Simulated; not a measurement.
# P4Ag8Ba, PBE: a self-consistent calculation at fixed positions

Program: an electronic-structure code (development build), plane waves with its own PAW datasets. The cell is disordered. It was generated, and needn't be a real material.

## Input

Lengths are in Å, energies in eV and positions fractional. Keys for the starting density, mixing and convergence are left out.

```yaml
crystal:
  lattice:
    - [7.499394, 0.688132, 0.495964]
    - [-0.975518, 6.390385, -0.462973]
    - [-0.21471, 0.312727, 5.887303]
  atoms:
    - { symbol: P, position: [0.871546, 0.802238, 0.060746] }
    - { symbol: P, position: [0.229785, 0.737463, 0.871218] }
    - { symbol: P, position: [0.460658, 0.754679, 0.134326] }
    - { symbol: P, position: [0.87613, 0.253733, 0.671691] }
    - { symbol: Ag, position: [0.695228, 0.918105, 0.415673] }
    - { symbol: Ag, position: [0.146928, 0.79249, 0.309022] }
    - { symbol: Ag, position: [0.921931, 0.654524, 0.665327] }
    - { symbol: Ag, position: [0.424846, 0.427947, 0.755853] }
    - { symbol: Ag, position: [0.175849, 0.083566, 0.682684] }
    - { symbol: Ag, position: [0.06548, 0.397883, 0.006109] }
    - { symbol: Ag, position: [0.635982, 0.021051, 0.878012] }
    - { symbol: Ag, position: [0.330954, 0.141245, 0.121998] }
    - { symbol: Ba, position: [0.682929, 0.412463, 0.276272] }
kpoints:
  mp_grid: { grid: [3, 3, 3], shift: [0.5, 0.0, 0.5] }
magnetization:
  spin_polarized: false
scf:
  occupations: { method: fermi_dirac }
  lower_state_search: "off"
hamiltonian:
  pseudopotentials: { kind: paw }
  xc: pbe
basis:
  ecutwfc: 420
```

## Result

- Free energy: -69693.3917 eV per cell, -5361.0301 eV per atom (its zero depends on the PAW datasets)
- Energy extrapolated to zero smearing: -69693.3021 eV per cell
- Valence electrons: 182
- k-points at the start of the run: 14
- Spin: not polarised

Electrons near each atom are the smooth valence density's integral over a sphere (radii in Å: P 1.39, Ag 1.40, Ba 1.40). The spheres may overlap, only waves up to 11 Å⁻¹ are summed, and the values aren't ionic charges.

| Atom | Electrons |
|---|---|
| P 1 | 4.38 |
| P 2 | 4.45 |
| P 3 | 4.48 |
| P 4 | 4.38 |
| Ag 5 | 18.03 |
| Ag 6 | 18.08 |
| Ag 7 | 18.10 |
| Ag 8 | 17.94 |
| Ag 9 | 18.03 |
| Ag 10 | 18.06 |
| Ag 11 | 18.08 |
| Ag 12 | 18.03 |
| Ba 13 | 7.45 |

Long-wave Fourier components of the smooth valence density, as its integral over the cell times exp(-iG·r), in electrons:

| h k l | d, Å | Re | Im |
|---|---|---|---|
| 1 0 0 | 7.527 | 7.58 | -13.8 |
| 0 1 0 | 6.467 | 17.9 | 0.96 |
| 0 0 1 | 5.896 | 11.4 | 16.6 |
| 1 -1 0 | 5.068 | 2.15 | -14.1 |
| 1 1 0 | 4.757 | -32.9 | 21.8 |
| 1 0 1 | 4.719 | -11.0 | -14.6 |
| 1 0 -1 | 4.568 | -5.66 | -18.6 |
| 0 1 -1 | 4.382 | -21.7 | -14.7 |
| 0 1 1 | 4.332 | 7.00 | -37.3 |
| 1 -1 1 | 3.904 | -17.4 | 29.9 |
| 1 -1 -1 | 3.785 | -8.17 | -4.22 |
| 2 0 0 | 3.764 | -10.5 | -21.3 |
| 1 1 1 | 3.726 | -25.7 | -7.04 |
| 1 1 -1 | 3.679 | -11.7 | 4.28 |

This state isn't known to be the ground state.
